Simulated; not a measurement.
# Ge6Hf8, a composed functional: a self-consistent calculation at fixed positions

Program: an electronic-structure code (development build), plane waves with its own PAW datasets. The cell is a known structure type with other elements put in, at an estimated volume. It was generated, and needn't be a real material.

## Input

Lengths are in Å, energies in eV and positions fractional. Keys for the starting density, mixing and convergence are left out.

```yaml
crystal:
  lattice:
    - [-4.027658, 4.027658, 4.027658]
    - [4.027658, -4.027658, 4.027658]
    - [4.027658, 4.027658, -4.027658]
  atoms:
    - { symbol: Ge, position: [0.25, 0.625, 0.375] }
    - { symbol: Ge, position: [0.375, 0.25, 0.625] }
    - { symbol: Ge, position: [0.75, 0.875, 0.125] }
    - { symbol: Ge, position: [0.125, 0.75, 0.875] }
    - { symbol: Ge, position: [0.625, 0.375, 0.25] }
    - { symbol: Ge, position: [0.875, 0.125, 0.75] }
    - { symbol: Hf, position: [0.148, 0.148, 0.148] }
    - { symbol: Hf, position: [0.852, 0.5, 0.0] }
    - { symbol: Hf, position: [0.5, 0.0, 0.352] }
    - { symbol: Hf, position: [0.0, 0.852, 0.5] }
    - { symbol: Hf, position: [0.352, 0.5, 0.0] }
    - { symbol: Hf, position: [0.648, 0.648, 0.648] }
    - { symbol: Hf, position: [0.0, 0.352, 0.5] }
    - { symbol: Hf, position: [0.5, 0.0, 0.852] }
kpoints:
  mp_grid: { grid: [3, 3, 3], shift: [0.0, 0.0, 0.0] }
magnetization:
  spin_polarized: false
scf:
  occupations: { method: gaussian, width: 0.0218 }
  lower_state_search: "off"
hamiltonian:
  pseudopotentials: { kind: paw }
  xc: { exchange: { rpw86: 0.74, pbe: 0.26 }, correlation: lyp }
basis:
  ecutwfc: 420
```

## Result

- Free energy: -152013.2623 eV per cell, -10858.0902 eV per atom (its zero depends on the PAW datasets)
- Energy extrapolated to zero smearing: -152013.2611 eV per cell
- Valence electrons: 292
- k-points at the start of the run: 4
- Spin: not polarised

Electrons near each atom are the smooth valence density's integral over a sphere (radii in Å: Ge 1.40, Hf 1.40). The spheres may overlap, only waves up to 11 Å⁻¹ are summed, and the values aren't ionic charges.

| Atom | Electrons |
|---|---|
| Ge 1 | 13.43 |
| Ge 2 | 13.43 |
| Ge 3 | 13.43 |
| Ge 4 | 13.43 |
| Ge 5 | 13.43 |
| Ge 6 | 13.43 |
| Hf 7 | 24.10 |
| Hf 8 | 24.10 |
| Hf 9 | 24.10 |
| Hf 10 | 24.10 |
| Hf 11 | 24.10 |
| Hf 12 | 24.10 |
| Hf 13 | 24.10 |
| Hf 14 | 24.10 |

Long-wave Fourier components of the smooth valence density, as its integral over the cell times exp(-iG·r), in electrons:

| h k l | d, Å | Re | Im |
|---|---|---|---|
| 0 1 1 | 3.289 | -26.8 | -6.32 |
| 0 1 -2 | 3.289 | -26.8 | -6.32 |
| 1 0 1 | 3.289 | -26.8 | -6.32 |
| 1 0 -2 | 3.289 | 26.8 | 6.32 |
| 1 -2 0 | 3.289 | -26.8 | -6.32 |
| 1 -2 1 | 3.289 | 26.8 | 6.32 |
| 0 2 -1 | 3.289 | 26.8 | -6.32 |
| 1 1 0 | 3.289 | -26.8 | -6.32 |
| 1 1 -2 | 3.289 | 26.8 | 6.32 |
| 2 0 -1 | 3.289 | -26.8 | 6.32 |
| 2 -1 0 | 3.289 | 26.8 | -6.32 |
| 2 -1 -1 | 3.289 | 26.8 | -6.32 |
| 0 0 2 | 2.848 | 29.0 | 0.00 |
| 0 2 0 | 2.848 | 29.0 | 0.00 |

This state isn't known to be the ground state.
